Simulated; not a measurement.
# BaMg2B2, PBE: a self-consistent calculation at fixed positions

Program: an electronic-structure code (development build), plane waves with its own PAW datasets. The cell is a known structure type with other elements put in, at an estimated volume. It was generated, and needn't be a real material.

## Input

Lengths are in Å, energies in eV and positions fractional. Keys for the starting density, mixing and convergence are left out.

```yaml
crystal:
  lattice:
    - [0.0, 4.328881, 0.0]
    - [4.328881, 0.0, 0.0]
    - [2.164441, 2.164441, -5.162074]
  atoms:
    - { symbol: Ba, position: [0.0, 0.0, 0.0] }
    - { symbol: Mg, position: [0.75, 0.25, 0.5] }
    - { symbol: Mg, position: [0.25, 0.75, 0.5] }
    - { symbol: B, position: [0.388, 0.388, 0.224] }
    - { symbol: B, position: [0.612, 0.612, 0.776] }
kpoints:
  mp_grid: { grid: [5, 5, 4], shift: [0.0, 0.0, 0.5] }
magnetization:
  spin_polarized: false
scf:
  occupations: { method: fermi_dirac, width: 0.0797 }
  lower_state_search: "off"
hamiltonian:
  pseudopotentials: { kind: paw }
  xc: pbe
basis:
  ecutwfc: 420
```

## Result

- Free energy: -10106.5940 eV per cell, -2021.3188 eV per atom (its zero depends on the PAW datasets)
- Energy extrapolated to zero smearing: -10106.5590 eV per cell
- Valence electrons: 36
- k-points at the start of the run: 30
- Spin: not polarised

Electrons near each atom are the smooth valence density's integral over a sphere (radii in Å: Ba 1.40, Mg 1.40, B 1.15). The spheres may overlap, only waves up to 11 Å⁻¹ are summed, and the values aren't ionic charges.

| Atom | Electrons |
|---|---|
| Ba 1 | 7.45 |
| Mg 2 | 9.04 |
| Mg 3 | 9.04 |
| B 4 | 2.34 |
| B 5 | 2.34 |

Long-wave Fourier components of the smooth valence density, as its integral over the cell times exp(-iG·r), in electrons:

| h k l | d, Å | Re | Im |
|---|---|---|---|
| 0 0 1 | 5.162 | -9.77 | 0.00 |
| 0 1 0 | 3.992 | 2.17 | 0.00 |
| 0 1 1 | 3.992 | 2.17 | 0.00 |
| 1 0 0 | 3.992 | 2.17 | 0.00 |
| 1 0 1 | 3.992 | 2.17 | 0.00 |
| 1 -1 0 | 3.061 | -8.03 | 0.00 |
| 1 1 1 | 3.061 | -8.03 | 0.00 |
| 0 1 2 | 2.694 | 3.98 | 0.00 |
| 0 1 -1 | 2.694 | 3.98 | 0.00 |
| 1 0 2 | 2.694 | 3.98 | 0.00 |
| 1 0 -1 | 2.694 | 3.98 | 0.00 |
| 1 1 0 | 2.633 | 16.2 | 0.00 |
| 1 1 2 | 2.633 | 16.2 | 0.00 |
| 1 -1 1 | 2.633 | 16.2 | 0.00 |

This state isn't known to be the ground state.
